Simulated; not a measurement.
# Pd3Ca3Au3, a composed functional: a self-consistent calculation at fixed positions

Program: an electronic-structure code (development build), plane waves with its own PAW datasets. The cell is a known structure type with other elements put in, at an estimated volume. It was generated, and needn't be a real material.

## Input

Lengths are in Å, energies in eV and positions fractional. Keys for the starting density, mixing and convergence are left out.

```yaml
crystal:
  lattice:
    - [7.250949, 0.0, 0.0]
    - [-3.625475, 6.279507, 0.0]
    - [0.0, 0.0, 3.588966]
  atoms:
    - { symbol: Pd, position: [0.3333, 0.6667, 0.0] }
    - { symbol: Pd, position: [0.6667, 0.3333, 0.0] }
    - { symbol: Ca, position: [0.605, 0.0, 0.5] }
    - { symbol: Ca, position: [0.395, 0.395, 0.5] }
    - { symbol: Ca, position: [0.0, 0.605, 0.5] }
    - { symbol: Au, position: [0.26, 0.0, 0.0] }
    - { symbol: Au, position: [0.74, 0.74, 0.0] }
    - { symbol: Au, position: [0.0, 0.26, 0.0] }
    - { symbol: Pd, position: [0.0, 0.0, 0.5] }
kpoints:
  mp_grid: { grid: [3, 3, 5], shift: [0.0, 0.0, 0.0] }
magnetization:
  spin_polarized: false
scf:
  occupations: { method: cold, width: 0.045 }
  lower_state_search: "off"
hamiltonian:
  pseudopotentials: { kind: paw }
  xc: { exchange: { pbe: 0.73, b88: 0.27 }, correlation: pbe }
basis:
  ecutwfc: 420
```

## Result

- Free energy: -65873.2001 eV per cell, -7319.2445 eV per atom (its zero depends on the PAW datasets)
- Energy extrapolated to zero smearing: -65873.1994 eV per cell
- Valence electrons: 141
- k-points at the start of the run: 12
- Spin: not polarised

Electrons near each atom are the smooth valence density's integral over a sphere (radii in Å: Pd 1.40, Ca 1.40, Au 1.40). The spheres may overlap, only waves up to 11 Å⁻¹ are summed, and the values aren't ionic charges.

| Atom | Electrons |
|---|---|
| Pd 1 | 17.45 |
| Pd 2 | 17.45 |
| Ca 3 | 8.67 |
| Ca 4 | 8.67 |
| Ca 5 | 8.67 |
| Au 6 | 18.01 |
| Au 7 | 18.01 |
| Au 8 | 18.01 |
| Pd 9 | 17.68 |

Long-wave Fourier components of the smooth valence density, as its integral over the cell times exp(-iG·r), in electrons:

| h k l | d, Å | Re | Im |
|---|---|---|---|
| 0 1 0 | 6.279 | 9.83 | 0.00 |
| 1 0 0 | 6.279 | 9.83 | 0.00 |
| 1 -1 0 | 6.279 | 9.81 | 0.00 |
| 1 1 0 | 3.626 | 16.1 | -14.5 |
| 1 -2 0 | 3.626 | 16.1 | -14.5 |
| 2 -1 0 | 3.626 | 16.1 | 14.5 |
| 0 0 1 | 3.589 | 34.1 | 0.00 |
| 0 2 0 | 3.140 | -3.23 | 0.00 |
| 2 0 0 | 3.140 | -3.23 | 0.00 |
| 2 -2 0 | 3.140 | -3.20 | 0.00 |
| 0 1 1 | 3.116 | -10.1 | 0.00 |
| 0 1 -1 | 3.116 | -10.1 | 0.00 |
| 1 0 1 | 3.116 | -10.1 | 0.00 |
| 1 0 -1 | 3.116 | -10.1 | 0.00 |

This state isn't known to be the ground state.
